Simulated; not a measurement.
# F6MnGa2Na, B3LYP5: a self-consistent calculation at fixed positions

Program: an electronic-structure code (development build), plane waves with its own PAW datasets. The cell is a known structure type with other elements put in, at an estimated volume. It was generated, and needn't be a real material.

## Input

Lengths are in Å, energies in eV and positions fractional. Keys for the starting density, mixing and convergence are left out.

```yaml
crystal:
  lattice:
    - [0.0, 5.29904, 0.0]
    - [5.29904, 0.0, 0.0]
    - [2.64952, 2.64952, -3.879095]
  atoms:
    - { symbol: F, position: [0.231, 0.231, 0.538] }
    - { symbol: F, position: [0.769, 0.769, 0.462] }
    - { symbol: Mn, position: [0.0, 0.0, 0.0] }
    - { symbol: Ga, position: [0.75, 0.25, 0.5] }
    - { symbol: Ga, position: [0.25, 0.75, 0.5] }
    - { symbol: F, position: [0.221, 0.221, 0.0] }
    - { symbol: F, position: [0.221, 0.779, 0.0] }
    - { symbol: F, position: [0.779, 0.779, 0.0] }
    - { symbol: F, position: [0.779, 0.221, 0.0] }
    - { symbol: Na, position: [0.5, 0.5, 0.0] }
kpoints:
  mp_grid: { grid: [3, 3, 3], shift: [0, 0, 0] }
magnetization:
  spin_polarized: false
scf:
  occupations: { method: fermi_dirac }
hamiltonian:
  pseudopotentials: { kind: paw }
  xc: b3lyp5
basis:
  ecutwfc: 420
```

## Result

The hybrid ran on the mesh above. Its free energy and density were then corrected to a 4×4×5 mesh, by adding the change that a BLYP run showed between the two meshes.

- Free energy: -17826.6431 eV per cell, -1782.6643 eV per atom (its zero depends on the PAW datasets)
- Valence electrons: 92
- k-points at the start of the run: 6
- Spin: not polarised

Electrons near each atom are the smooth valence density's integral over a sphere (radii in Å: F 0.96, Mn 1.40, Ga 1.40, Na 1.40). The spheres may overlap, only waves up to 11 Å⁻¹ are summed, and the values aren't ionic charges.

| Atom | Electrons |
|---|---|
| F 1 | 6.84 |
| F 2 | 6.84 |
| Mn 3 | 19.26 |
| Ga 4 | 11.55 |
| Ga 5 | 11.55 |
| F 6 | 6.92 |
| F 7 | 6.92 |
| F 8 | 6.92 |
| F 9 | 6.92 |
| Na 10 | 8.99 |

Long-wave Fourier components of the smooth valence density, as its integral over the cell times exp(-iG·r), in electrons:

| h k l | d, Å | Re | Im |
|---|---|---|---|
| 0 1 0 | 4.376 | 10.7 | 0.00 |
| 0 1 1 | 4.376 | 10.7 | 0.00 |
| 1 0 0 | 4.376 | 10.7 | 0.00 |
| 1 0 1 | 4.376 | 10.7 | 0.00 |
| 0 0 1 | 3.879 | 11.1 | 0.00 |
| 1 1 1 | 3.747 | 11.7 | 0.00 |
| 1 -1 0 | 3.747 | 11.7 | 0.00 |
| 1 1 0 | 2.695 | 23.7 | 0.00 |
| 1 1 2 | 2.695 | 23.7 | 0.00 |
| 1 -1 1 | 2.695 | 23.7 | 0.00 |
| 1 -1 -1 | 2.695 | 23.7 | 0.00 |
| 0 2 1 | 2.650 | 23.9 | 0.00 |
| 2 0 1 | 2.650 | 23.9 | 0.00 |
| 0 1 2 | 2.324 | 2.73 | 0.00 |

This state isn't known to be the ground state.
